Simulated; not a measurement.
# F6TiRb2K, r2SCAN: a self-consistent calculation at fixed positions

Program: an electronic-structure code (development build), plane waves with its own PAW datasets. The cell is strained, with displaced atoms. It was generated, and needn't be a real material.

## Input

Lengths are in Å, energies in eV and positions fractional. Keys for the starting density, mixing and convergence are left out.

```yaml
crystal:
  lattice:
    - [0.112223, 4.450757, 4.320351]
    - [4.435356, -0.014615, 4.447189]
    - [4.438964, 4.581203, -0.018224]
  atoms:
    - { symbol: F, position: [0.776724, 0.224454, 0.220655] }
    - { symbol: F, position: [0.224973, 0.770057, 0.212971] }
    - { symbol: F, position: [0.24592, 0.764134, 0.763416] }
    - { symbol: F, position: [0.759631, 0.231408, 0.796029] }
    - { symbol: F, position: [0.220771, 0.214764, 0.78372] }
    - { symbol: F, position: [0.782765, 0.770414, 0.221132] }
    - { symbol: Ti, position: [0.98997, 0.998835, 0.004426] }
    - { symbol: Rb, position: [0.252669, 0.266713, 0.2432] }
    - { symbol: Rb, position: [0.754516, 0.739213, 0.75746] }
    - { symbol: K, position: [0.491194, 0.481902, 0.530681] }
kpoints:
  mp_grid: { grid: [4, 4, 4], shift: [0.5, 0.5, 0.5] }
magnetization:
  spin_polarized: false
scf:
  occupations: { method: fermi_dirac }
  lower_state_search: "off"
hamiltonian:
  pseudopotentials: { kind: paw }
  xc: r2scan
basis:
  ecutwfc: 500
```

## Result

- Free energy: -15476.5396 eV per cell, -1547.6540 eV per atom (its zero depends on the PAW datasets)
- Energy extrapolated to zero smearing: -15476.4094 eV per cell
- Valence electrons: 81
- k-points at the start of the run: 32
- Spin: not polarised

Electrons near each atom are the smooth valence density's integral over a sphere (radii in Å: F 0.96, Ti 1.40, Rb 1.40, K 1.40). The spheres may overlap, only waves up to 11 Å⁻¹ are summed, and the values aren't ionic charges.

| Atom | Electrons |
|---|---|
| F 1 | 6.76 |
| F 2 | 6.74 |
| F 3 | 6.74 |
| F 4 | 6.75 |
| F 5 | 6.76 |
| F 6 | 6.76 |
| Ti 7 | 11.58 |
| Rb 8 | 7.45 |
| Rb 9 | 7.45 |
| K 10 | 8.00 |

Long-wave Fourier components of the smooth valence density, as the integral over the cell of the density times exp(-iG·r), in electrons:

| h k l | d, Å | Re | Im |
|---|---|---|---|
| 0 0 1 | 5.171 | 10.9 | 1.05 |
| 0 1 0 | 5.169 | 6.91 | -0.53 |
| 1 1 1 | 5.147 | 10.6 | 0.68 |
| 1 0 0 | 4.975 | 7.71 | 0.11 |
| 1 0 1 | 4.520 | 17.3 | -1.15 |
| 1 1 0 | 4.390 | 17.2 | 1.91 |
| 0 1 1 | 4.379 | 16.7 | -1.53 |
| 0 1 -1 | 3.203 | 11.8 | 0.66 |
| 1 1 2 | 3.188 | 12.2 | -1.97 |
| 1 2 1 | 3.140 | 11.2 | -0.84 |
| 1 -1 0 | 3.104 | 10.6 | 0.01 |
| 2 1 1 | 3.099 | 11.4 | -1.04 |
| 1 0 -1 | 3.062 | 10.7 | 3.89 |
| 1 0 2 | 2.750 | -0.77 | 1.61 |

This state isn't known to be the ground state.
